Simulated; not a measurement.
# In2Ce2Si2, PBE +U: a self-consistent calculation at fixed positions

Program: an electronic-structure code (development build), plane waves with its own PAW datasets. The cell is a known structure type with other elements put in, at an estimated volume. It was generated, and needn't be a real material.

## Input

Lengths are in Å, energies in eV and positions fractional. Keys for the starting density, mixing and convergence are left out.

```yaml
crystal:
  lattice:
    - [0.0, 4.470199, 0.0]
    - [4.470199, 0.0, 0.0]
    - [2.235099, 2.235099, -8.211844]
  atoms:
    - { symbol: In, position: [0.5, 0.0, 0.0] }
    - { symbol: In, position: [0.0, 0.5, 0.0] }
    - { symbol: Ce, position: [0.326, 0.326, 0.348] }
    - { symbol: Ce, position: [0.674, 0.674, 0.652] }
    - { symbol: Si, position: [0.124, 0.124, 0.752] }
    - { symbol: Si, position: [0.876, 0.876, 0.248] }
kpoints:
  mp_grid: { grid: [4, 4, 3], shift: [0.0, 0.0, 0.0] }
magnetization:
  spin_polarized: false
scf:
  occupations: { method: fermi_dirac }
hamiltonian:
  pseudopotentials: { kind: paw }
  xc: pbe
  hubbard:
    projectors: all-electron-ortho-atomic
    sites: [{ species: Ce, l: f, u_eff: 2.16 }]
basis:
  ecutwfc: 420
```

## Result

- Free energy: -25618.0100 eV per cell, -4269.6683 eV per atom (its zero depends on the PAW datasets)
- Energy extrapolated to zero smearing: -25617.8287 eV per cell
- Valence electrons: 58
- k-points at the start of the run: 26 (the crystal's symmetry wasn't imposed)
- Spin: not polarised

Electrons near each atom are the smooth valence density's integral over a sphere (radii in Å: In 1.40, Ce 1.40, Si 1.40). The spheres may overlap, only waves up to 11 Å⁻¹ are summed, and the values aren't ionic charges.

| Atom | Electrons |
|---|---|
| In 1 | 11.43 |
| In 2 | 11.43 |
| Ce 3 | 9.20 |
| Ce 4 | 9.20 |
| Si 5 | 3.06 |
| Si 6 | 3.06 |

Eigenvalues of the Hubbard occupation matrices (for one spin):

- Ce 3 4f: 0.01 0.01 0.01 0.02 0.02 0.04 0.40
- Ce 4 4f: 0.01 0.01 0.01 0.02 0.03 0.04 0.40

Long-wave Fourier components of the smooth valence density, as its integral over the cell times exp(-iG·r), in electrons:

| h k l | d, Å | Re | Im |
|---|---|---|---|
| 0 0 1 | 8.212 | 11.9 | 0.00 |
| 0 1 0 | 4.313 | -3.46 | 0.00 |
| 1 0 0 | 4.313 | -3.47 | 0.00 |
| 0 1 1 | 4.313 | -3.46 | 0.00 |
| 1 0 1 | 4.313 | -3.47 | 0.00 |
| 0 0 2 | 4.106 | 10.2 | 0.00 |
| 0 1 -1 | 3.462 | 8.88 | 0.00 |
| 1 0 -1 | 3.462 | 8.88 | 0.00 |
| 0 1 2 | 3.462 | 8.88 | 0.00 |
| 1 0 2 | 3.462 | 8.88 | 0.00 |
| 1 -1 0 | 3.161 | -3.62 | 0.00 |
| 1 1 1 | 3.161 | -3.62 | 0.00 |
| 1 1 0 | 2.950 | -19.9 | 0.00 |
| 1 -1 1 | 2.950 | -19.9 | 0.00 |

This state isn't known to be the ground state.
